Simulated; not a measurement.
# Si8Be6Sr2, PBEsol: a self-consistent calculation at fixed positions

Program: an electronic-structure code (development build), plane waves with its own PAW datasets. The cell is a known structure type with other elements put in, at an estimated volume. It was generated, and needn't be a real material.

## Input

Lengths are in Å, energies in eV and positions fractional. Keys for the starting density, mixing and convergence are left out.

```yaml
crystal:
  lattice:
    - [5.030924, 0.0, 0.0]
    - [-2.515462, 4.356908, 0.0]
    - [0.0, 0.0, 9.774841]
  atoms:
    - { symbol: Si, position: [0.66667, 0.33333, 0.25] }
    - { symbol: Si, position: [0.33333, 0.66667, 0.75] }
    - { symbol: Be, position: [0.0, 0.0, 0.0] }
    - { symbol: Be, position: [0.0, 0.0, 0.5] }
    - { symbol: Si, position: [0.66629, 0.0, 0.0] }
    - { symbol: Si, position: [0.33371, 0.33371, 0.5] }
    - { symbol: Si, position: [0.0, 0.66629, 0.0] }
    - { symbol: Si, position: [0.66629, 0.0, 0.5] }
    - { symbol: Si, position: [0.33371, 0.33371, 0.0] }
    - { symbol: Si, position: [0.0, 0.66629, 0.5] }
    - { symbol: Sr, position: [0.33333, 0.66667, 0.25] }
    - { symbol: Sr, position: [0.66667, 0.33333, 0.75] }
    - { symbol: Be, position: [0.33333, 0.66667, 0.57075] }
    - { symbol: Be, position: [0.33334, 0.66667, 0.92925] }
    - { symbol: Be, position: [0.66667, 0.33333, 0.07075] }
    - { symbol: Be, position: [0.66667, 0.33334, 0.42925] }
kpoints:
  mp_grid: { grid: [4, 4, 2], shift: [0.0, 0.0, 0.0] }
magnetization:
  spin_polarized: false
scf:
  occupations: { method: fermi_dirac }
  lower_state_search: "off"
hamiltonian:
  pseudopotentials: { kind: paw }
  xc: pbesol
basis:
  ecutwfc: 420
```

## Result

- Free energy: -12465.6078 eV per cell, -779.1005 eV per atom (its zero depends on the PAW datasets)
- Energy extrapolated to zero smearing: -12465.5397 eV per cell
- Valence electrons: 64
- k-points at the start of the run: 8
- Spin: not polarised

Electrons near each atom are the smooth valence density's integral over a sphere (radii in Å: Si 1.40, Be 1.31, Sr 1.40). The spheres may overlap, only waves up to 11 Å⁻¹ are summed, and the values aren't ionic charges.

| Atom | Electrons |
|---|---|
| Si 1 | 3.84 |
| Si 2 | 3.84 |
| Be 3 | 3.71 |
| Be 4 | 3.71 |
| Si 5 | 4.19 |
| Si 6 | 4.19 |
| Si 7 | 4.19 |
| Si 8 | 4.19 |
| Si 9 | 4.19 |
| Si 10 | 4.19 |
| Sr 11 | 8.28 |
| Sr 12 | 8.28 |
| Be 13 | 3.85 |
| Be 14 | 3.85 |
| Be 15 | 3.85 |
| Be 16 | 3.85 |

Long-wave Fourier components of the smooth valence density, as its integral over the cell times exp(-iG·r), in electrons:

| h k l | d, Å | Re | Im |
|---|---|---|---|
| 0 0 2 | 4.887 | 2.53 | 0.00 |
| 1 0 0 | 4.357 | -8.71 | 0.00 |
| 1 -1 0 | 4.357 | -8.71 | 0.00 |
| 0 1 0 | 4.357 | -8.71 | 0.00 |
| 1 0 1 | 3.979 | -5.42 | 0.00 |
| 1 0 -1 | 3.979 | 5.42 | 0.00 |
| 1 -1 1 | 3.979 | 5.42 | 0.00 |
| 1 -1 -1 | 3.979 | -5.42 | 0.00 |
| 0 1 1 | 3.979 | 5.42 | 0.00 |
| 0 1 -1 | 3.979 | -5.42 | 0.00 |
| 1 0 2 | 3.252 | 7.17 | 0.00 |
| 1 0 -2 | 3.252 | 7.17 | 0.00 |
| 1 -1 2 | 3.252 | 7.17 | 0.00 |
| 1 -1 -2 | 3.252 | 7.17 | 0.00 |

This state isn't known to be the ground state.
